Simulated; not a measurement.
# Zn6P4, PBE: a self-consistent calculation at fixed positions

Program: an electronic-structure code (development build), plane waves with its own PAW datasets. The cell matches entry 1010126 of the Crystallography Open Database, at 1.003 times its volume per atom.

## Input

Lengths are in Å, energies in eV and positions fractional. Keys for the starting density, mixing and convergence are left out.

```yaml
crystal:
  lattice:
    - [5.685485, 0.0, 0.0]
    - [0.0, 5.685485, 0.0]
    - [0.0, 0.0, 5.685485]
  atoms:
    - { symbol: Zn, position: [0.0, 0.5, 0.5] }
    - { symbol: Zn, position: [0.0, 0.5, 0.0] }
    - { symbol: Zn, position: [0.5, 0.0, 0.5] }
    - { symbol: Zn, position: [0.0, 0.0, 0.5] }
    - { symbol: Zn, position: [0.5, 0.0, 0.0] }
    - { symbol: Zn, position: [0.5, 0.5, 0.0] }
    - { symbol: P, position: [0.25, 0.25, 0.25] }
    - { symbol: P, position: [0.25, 0.75, 0.75] }
    - { symbol: P, position: [0.75, 0.75, 0.25] }
    - { symbol: P, position: [0.75, 0.25, 0.75] }
kpoints:
  mp_grid: { grid: [3, 3, 3], shift: [0.0, 0.0, 0.0] }
magnetization:
  spin_polarized: false
scf:
  occupations: { method: fermi_dirac }
  lower_state_search: "off"
hamiltonian:
  pseudopotentials: { kind: paw }
  xc: pbe
basis:
  ecutwfc: 420
```

## Result

- Free energy: -22937.0484 eV per cell, -2293.7048 eV per atom (its zero depends on the PAW datasets)
- Energy extrapolated to zero smearing: -22937.0299 eV per cell
- Valence electrons: 92
- k-points at the start of the run: 4
- Spin: not polarised

Electrons near each atom are the smooth valence density's integral over a sphere (radii in Å: Zn 1.40, P 1.39). The spheres may overlap, only waves up to 11 Å⁻¹ are summed, and the values aren't ionic charges.

| Atom | Electrons |
|---|---|
| Zn 1 | 11.30 |
| Zn 2 | 11.30 |
| Zn 3 | 11.30 |
| Zn 4 | 11.30 |
| Zn 5 | 11.30 |
| Zn 6 | 11.30 |
| P 7 | 4.67 |
| P 8 | 4.67 |
| P 9 | 4.67 |
| P 10 | 4.67 |

Long-wave Fourier components of the smooth valence density, as its integral over the cell times exp(-iG·r), in electrons:

| h k l | d, Å | Re | Im |
|---|---|---|---|
| 0 1 1 | 4.020 | -19.0 | 0.00 |
| 0 1 -1 | 4.020 | -19.0 | 0.00 |
| 1 0 1 | 4.020 | -19.0 | 0.00 |
| 1 0 -1 | 4.020 | -19.0 | 0.00 |
| 1 1 0 | 4.020 | -19.0 | 0.00 |
| 1 -1 0 | 4.020 | -19.0 | 0.00 |
| 1 1 1 | 3.283 | 0.00 | 8.66 |
| 1 1 -1 | 3.283 | 0.00 | -8.66 |
| 1 -1 1 | 3.283 | 0.00 | -8.66 |
| 1 -1 -1 | 3.283 | 0.00 | 8.66 |
| 0 0 2 | 2.843 | 42.6 | 0.00 |
| 0 2 0 | 2.843 | 42.6 | 0.00 |
| 2 0 0 | 2.843 | 42.6 | 0.00 |
| 1 1 2 | 2.321 | -14.3 | 0.00 |

This state isn't known to be the ground state.
